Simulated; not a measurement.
# C2O4, LDA: a self-consistent calculation at fixed positions

Program: an electronic-structure code (development build), plane waves with its own PAW datasets. The cell is strained, with displaced atoms. It was generated, and needn't be a real material.

## Input

Lengths are in Å, energies in eV and positions fractional. Keys for the starting density, mixing and convergence are left out.

```yaml
crystal:
  lattice:
    - [3.407093, 0.026289, -0.041048]
    - [0.026289, 3.463109, 0.009098]
    - [-0.047915, 0.010621, 4.018795]
  atoms:
    - { symbol: C, position: [0.003376, 0.998451, 0.001156] }
    - { symbol: C, position: [0.496207, 0.498476, 0.506956] }
    - { symbol: O, position: [0.228433, 0.242411, 0.007567] }
    - { symbol: O, position: [0.274008, 0.731463, 0.496944] }
    - { symbol: O, position: [0.776666, 0.758013, 0.999515] }
    - { symbol: O, position: [0.726782, 0.276549, 0.499537] }
kpoints:
  mp_grid: { grid: [5, 5, 5], shift: [0.0, 0.0, 0.0] }
magnetization:
  spin_polarized: false
scf:
  occupations: { method: fermi_dirac }
  lower_state_search: "off"
hamiltonian:
  pseudopotentials: { kind: paw }
  xc: lda
basis:
  ecutwfc: 420
```

## Result

- Free energy: -2702.2549 eV per cell, -450.3758 eV per atom (its zero depends on the PAW datasets)
- Energy extrapolated to zero smearing: -2702.2549 eV per cell
- Valence electrons: 32
- k-points at the start of the run: 63
- Spin: not polarised

Electrons near each atom are the smooth valence density's integral over a sphere (radii in Å: C 1.06, O 0.95). The spheres may overlap, only waves up to 11 Å⁻¹ are summed, and the values aren't ionic charges.

| Atom | Electrons |
|---|---|
| C 1 | 6.21 |
| C 2 | 6.81 |
| O 3 | 6.07 |
| O 4 | 6.19 |
| O 5 | 6.08 |
| O 6 | 6.20 |

Long-wave Fourier components of the smooth valence density, as its integral over the cell times exp(-iG·r), in electrons:

| h k l | d, Å | Re | Im |
|---|---|---|---|
| 0 0 1 | 4.018 | -0.04 | -0.24 |
| 0 1 0 | 3.463 | -0.89 | 0.04 |
| 1 0 0 | 3.406 | 0.01 | -0.12 |
| 0 1 1 | 2.630 | 4.94 | -0.08 |
| 1 0 -1 | 2.630 | 6.21 | 0.08 |
| 0 1 -1 | 2.616 | 5.19 | 0.09 |
| 1 0 1 | 2.568 | 5.53 | -0.11 |
| 1 1 0 | 2.447 | 3.32 | -0.04 |
| 1 -1 0 | 2.410 | 3.31 | -0.30 |
| 1 1 -1 | 2.103 | -12.8 | 0.12 |
| 1 -1 -1 | 2.086 | 12.5 | 0.03 |
| 1 1 1 | 2.078 | -12.7 | 0.34 |
| 1 -1 1 | 2.048 | 12.3 | -0.04 |
| 0 0 2 | 2.009 | 14.5 | -0.25 |

This state isn't known to be the ground state.
